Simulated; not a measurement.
# Mn2Ir2, r2SCAN: a self-consistent calculation at fixed positions

Program: an electronic-structure code (development build), plane waves with its own PAW datasets. The cell is disordered. It was generated, and needn't be a real material.

## Input

Lengths are in Å, energies in eV and positions fractional. Keys for the starting density, mixing and convergence are left out.

```yaml
crystal:
  lattice:
    - [3.932459, -0.38652, 0.405145]
    - [0.996681, 3.761429, 0.237925]
    - [0.486512, -0.15423, 3.915569]
  atoms:
    - { symbol: Mn, position: [0.399364, 0.578121, 0.625192] }
    - { symbol: Mn, position: [0.851262, 0.056518, 0.615812] }
    - { symbol: Ir, position: [0.43205, 0.094235, 0.227143] }
    - { symbol: Ir, position: [0.818576, 0.540403, 0.013862] }
kpoints:
  mp_grid: { grid: [5, 5, 5], shift: [0.5, 0.0, 0.0] }
magnetization:
  spin_polarized: false
scf:
  occupations: { method: fermi_dirac }
  lower_state_search: "off"
hamiltonian:
  pseudopotentials: { kind: paw }
  xc: r2scan
basis:
  ecutwfc: 500
```

## Result

- Free energy: -31702.8534 eV per cell, -7925.7134 eV per atom (its zero depends on the PAW datasets)
- Energy extrapolated to zero smearing: -31702.7631 eV per cell
- Valence electrons: 64
- k-points at the start of the run: 63
- Spin: not polarised

Electrons near each atom are the smooth valence density's integral over a sphere (radii in Å: Mn 1.40, Ir 1.40). The spheres may overlap, only waves up to 11 Å⁻¹ are summed, and the values aren't ionic charges.

| Atom | Electrons |
|---|---|
| Mn 1 | 14.92 |
| Mn 2 | 14.92 |
| Ir 3 | 16.25 |
| Ir 4 | 16.25 |

Long-wave Fourier components of the smooth valence density, as its integral over the cell times exp(-iG·r), in electrons:

| h k l | d, Å | Re | Im |
|---|---|---|---|
| 0 0 1 | 3.845 | -3.42 | 3.24 |
| 0 1 0 | 3.844 | -1.02 | -2.26 |
| 1 0 0 | 3.820 | -8.46 | 8.49 |
| 1 0 1 | 3.071 | -0.36 | 13.6 |
| 1 1 0 | 2.952 | 2.97 | 1.12 |
| 0 1 1 | 2.743 | -14.2 | -5.84 |
| 0 1 -1 | 2.695 | -2.56 | 7.38 |
| 1 1 1 | 2.583 | -22.4 | 9.36 |
| 1 -1 0 | 2.519 | 0.83 | 2.18 |
| 1 0 -1 | 2.452 | 7.09 | -0.21 |
| 1 -1 1 | 2.250 | -23.0 | -11.1 |
| 1 1 -1 | 2.157 | -12.5 | -25.6 |
| 1 -1 -1 | 1.988 | 9.41 | -22.7 |
| 0 0 2 | 1.923 | 0.93 | -16.5 |

This state isn't known to be the ground state.
